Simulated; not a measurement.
# AgSn2F12, PBE: a self-consistent calculation at fixed positions

Program: an electronic-structure code (development build), plane waves with its own PAW datasets. The cell is a known structure type with other elements put in, at an estimated volume. It was generated, and needn't be a real material.

## Input

Lengths are in Å, energies in eV and positions fractional. Keys for the starting density, mixing and convergence are left out.

```yaml
crystal:
  lattice:
    - [5.221862, 0.0, 0.0]
    - [2.284415, 4.964388, 0.0]
    - [0.150089, 2.303857, 8.466254]
  atoms:
    - { symbol: Ag, position: [0.5, 0.5, 0.5] }
    - { symbol: Sn, position: [0.73221, 0.01298, 0.234] }
    - { symbol: Sn, position: [0.26779, 0.98702, 0.766] }
    - { symbol: F, position: [0.3479, 0.2279, 0.2258] }
    - { symbol: F, position: [0.6521, 0.7721, 0.7742] }
    - { symbol: F, position: [0.7739, 0.2253, 0.3719] }
    - { symbol: F, position: [0.2261, 0.7747, 0.6281] }
    - { symbol: F, position: [0.6906, 0.773, 0.1338] }
    - { symbol: F, position: [0.3094, 0.227, 0.8662] }
    - { symbol: F, position: [0.7935, 0.2401, 0.0606] }
    - { symbol: F, position: [0.2065, 0.7599, 0.9394] }
    - { symbol: F, position: [0.6922, 0.7728, 0.431] }
    - { symbol: F, position: [0.3078, 0.2272, 0.569] }
    - { symbol: F, position: [0.1209, 0.792, 0.2899] }
    - { symbol: F, position: [0.8791, 0.208, 0.7101] }
kpoints:
  mp_grid: { grid: [4, 4, 2], shift: [0.5, 0.5, 0.5] }
magnetization:
  spin_polarized: false
scf:
  occupations: { method: fermi_dirac, width: 0.1034 }
  lower_state_search: "off"
hamiltonian:
  pseudopotentials: { kind: paw }
  xc: pbe
basis:
  ecutwfc: 420
```

## Result

- Free energy: -29329.9862 eV per cell, -1955.3324 eV per atom (its zero depends on the PAW datasets)
- Energy extrapolated to zero smearing: -29329.7349 eV per cell
- Valence electrons: 131
- k-points at the start of the run: 16
- Spin: not polarised

Electrons near each atom are the smooth valence density's integral over a sphere (radii in Å: Ag 1.40, Sn 1.40, F 0.96). The spheres may overlap, only waves up to 11 Å⁻¹ are summed, and the values aren't ionic charges.

| Atom | Electrons |
|---|---|
| Ag 1 | 17.77 |
| Sn 2 | 13.87 |
| Sn 3 | 13.87 |
| F 4 | 6.71 |
| F 5 | 6.71 |
| F 6 | 6.70 |
| F 7 | 6.70 |
| F 8 | 6.71 |
| F 9 | 6.71 |
| F 10 | 6.70 |
| F 11 | 6.70 |
| F 12 | 6.71 |
| F 13 | 6.71 |
| F 14 | 6.72 |
| F 15 | 6.72 |

Long-wave Fourier components of the smooth valence density, as its integral over the cell times exp(-iG·r), in electrons:

| h k l | d, Å | Re | Im |
|---|---|---|---|
| 0 0 1 | 8.466 | -16.3 | 0.00 |
| 0 1 0 | 4.790 | 17.0 | 0.00 |
| 0 1 1 | 4.736 | 14.6 | 0.00 |
| 1 0 0 | 4.721 | -19.7 | 0.00 |
| 1 1 0 | 4.442 | 14.3 | 0.00 |
| 1 0 -1 | 4.305 | -14.0 | 0.00 |
| 0 0 2 | 4.233 | -12.3 | 0.00 |
| 1 1 1 | 4.205 | 13.8 | 0.00 |
| 1 0 1 | 3.963 | 41.0 | 0.00 |
| 0 1 -1 | 3.767 | 15.6 | 0.00 |
| 1 1 -1 | 3.708 | -38.8 | 0.00 |
| 0 1 2 | 3.689 | -38.1 | 0.00 |
| 1 1 2 | 3.328 | 16.3 | 0.00 |
| 1 0 -2 | 3.316 | -15.5 | 0.00 |

This state isn't known to be the ground state.
